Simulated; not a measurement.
# Co2GaV, LDA: a self-consistent calculation at fixed positions

Program: an electronic-structure code (development build), plane waves with its own PAW datasets. The cell is a known structure type with other elements put in, at an estimated volume. It was generated, and needn't be a real material.

## Input

Lengths are in Å, energies in eV and positions fractional. Keys for the starting density, mixing and convergence are left out.

```yaml
crystal:
  lattice:
    - [0.0, 2.955819, 2.955819]
    - [2.955819, 0.0, 2.955819]
    - [2.955819, 2.955819, 0.0]
  atoms:
    - { symbol: Co, position: [0.25, 0.25, 0.25] }
    - { symbol: Co, position: [0.75, 0.75, 0.75] }
    - { symbol: Ga, position: [0.0, 0.0, 0.0] }
    - { symbol: V, position: [0.5, 0.5, 0.5] }
kpoints:
  mp_grid: { grid: [5, 5, 5], shift: [0.0, 0.0, 0.0] }
magnetization:
  spin_polarized: false
scf:
  occupations: { method: gaussian, width: 0.0131 }
  lower_state_search: "off"
hamiltonian:
  pseudopotentials: { kind: paw }
  xc: lda
basis:
  ecutwfc: 420
```

## Result

- Free energy: -16693.5492 eV per cell, -4173.3873 eV per atom (its zero depends on the PAW datasets)
- Energy extrapolated to zero smearing: -16693.5485 eV per cell
- Valence electrons: 60
- k-points at the start of the run: 10
- Spin: not polarised

Electrons near each atom are the smooth valence density's integral over a sphere (radii in Å: Co 1.39, Ga 1.40, V 1.40). The spheres may overlap, only waves up to 11 Å⁻¹ are summed, and the values aren't ionic charges.

| Atom | Electrons |
|---|---|
| Co 1 | 16.91 |
| Co 2 | 16.91 |
| Ga 3 | 12.58 |
| V 4 | 12.34 |

Long-wave Fourier components of the smooth valence density, as its integral over the cell times exp(-iG·r), in electrons:

| h k l | d, Å | Re | Im |
|---|---|---|---|
| 1 1 1 | 3.413 | 0.65 | 0.00 |
| 0 0 1 | 3.413 | 0.65 | 0.00 |
| 0 1 0 | 3.413 | 0.65 | 0.00 |
| 1 0 0 | 3.413 | 0.65 | 0.00 |
| 0 1 1 | 2.956 | -7.83 | 0.00 |
| 1 0 1 | 2.956 | -7.83 | 0.00 |
| 1 1 0 | 2.956 | -7.83 | 0.00 |
| 1 2 1 | 2.090 | 32.9 | 0.00 |
| 2 1 1 | 2.090 | 32.9 | 0.00 |
| 0 1 -1 | 2.090 | 32.9 | 0.00 |
| 1 0 -1 | 2.090 | 32.9 | 0.00 |
| 1 1 2 | 2.090 | 32.9 | 0.00 |
| 1 -1 0 | 2.090 | 32.9 | 0.00 |
| 0 1 2 | 1.782 | 1.43 | 0.00 |

This state isn't known to be the ground state.
